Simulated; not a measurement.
# H7Cl2N4Zn, a composed functional: a self-consistent calculation at fixed positions

Program: an electronic-structure code (development build), plane waves with its own PAW datasets. The cell is a crystal's, with a point defect. It was generated, and needn't be a real material.

## Input

Lengths are in Å, energies in eV and positions fractional. Keys for the starting density, mixing and convergence are left out.

```yaml
crystal:
  lattice:
    - [4.633998, 4.082707, -0.042248]
    - [4.657474, -4.109354, -0.015821]
    - [1.168565, 0.01, -4.079977]
  atoms:
    - { symbol: H, position: [0.316769, 0.000318, 0.490582] }
    - { symbol: H, position: [0.997554, 0.680698, 0.545522] }
    - { symbol: H, position: [0.994072, 0.315278, 0.472049] }
    - { symbol: Cl, position: [0.288582, 0.282668, 0.00692] }
    - { symbol: Cl, position: [0.718962, 0.712895, 0.024385] }
    - { symbol: "N", position: [0.237865, 0.854612, 0.608927] }
    - { symbol: "N", position: [0.13554, 0.75229, 0.38804] }
    - { symbol: "N", position: [0.767512, 0.15147, 0.380827] }
    - { symbol: "N", position: [0.857156, 0.244789, 0.605516] }
    - { symbol: H, position: [0.379691, 0.734266, 0.690259] }
    - { symbol: H, position: [0.260848, 0.618845, 0.350674] }
    - { symbol: H, position: [0.617025, 0.257012, 0.339973] }
    - { symbol: H, position: [0.723156, 0.400423, 0.668324] }
    - { symbol: Zn, position: [0.990094, 0.004403, 0.99883] }
kpoints:
  mp_grid: { grid: [3, 3, 5], shift: [0.0, 0.5, 0.0] }
magnetization:
  spin_polarized: false
scf:
  occupations: { method: cold, width: 0.0337 }
hamiltonian:
  pseudopotentials: { kind: paw }
  xc:
    exchange: { pbe: { weight: 1.0, kappa: 0.792, mu: 0.1124 } }
    correlation: { pbe: 1.0 }
basis:
  ecutwfc: 420
```

## Result

- Free energy: -6997.9021 eV per cell, -499.8502 eV per atom (its zero depends on the PAW datasets)
- Energy extrapolated to zero smearing: -6997.9022 eV per cell
- Valence electrons: 53
- k-points at the start of the run: 23
- Spin: not polarised

Electrons near each atom are the smooth valence density's integral over a sphere (radii in Å: H 0.66, Cl 1.28, N 1.02, Zn 1.40). The spheres may overlap, only waves up to 11 Å⁻¹ are summed, and the values aren't ionic charges.

| Atom | Electrons |
|---|---|
| H 1 | 0.87 |
| H 2 | 0.90 |
| H 3 | 0.96 |
| Cl 4 | 6.15 |
| Cl 5 | 6.15 |
| N 6 | 5.22 |
| N 7 | 5.28 |
| N 8 | 5.01 |
| N 9 | 5.27 |
| H 10 | 0.75 |
| H 11 | 0.85 |
| H 12 | 0.82 |
| H 13 | 0.64 |
| Zn 14 | 11.13 |

Long-wave Fourier components of the smooth valence density, as its integral over the cell times exp(-iG·r), in electrons:

| h k l | d, Å | Re | Im |
|---|---|---|---|
| 0 1 0 | 6.054 | 12.5 | -0.26 |
| 1 0 0 | 6.011 | 14.6 | 0.10 |
| 1 1 0 | 4.458 | 15.1 | -0.22 |
| 1 -1 0 | 4.096 | 4.88 | -0.34 |
| 0 0 1 | 4.072 | 3.95 | -1.11 |
| 1 0 1 | 3.725 | 4.04 | 1.11 |
| 0 1 1 | 3.715 | 4.72 | -0.19 |
| 1 1 1 | 3.544 | -1.54 | 1.67 |
| 0 1 -1 | 3.121 | 3.59 | -0.40 |
| 1 0 -1 | 3.103 | 1.35 | 1.04 |
| 0 2 0 | 3.027 | -7.72 | -0.67 |
| 2 0 0 | 3.005 | -6.05 | 1.79 |
| 1 -1 1 | 2.897 | 23.6 | 0.69 |
| 1 -1 -1 | 2.878 | 22.9 | 1.49 |

This state isn't known to be the ground state.
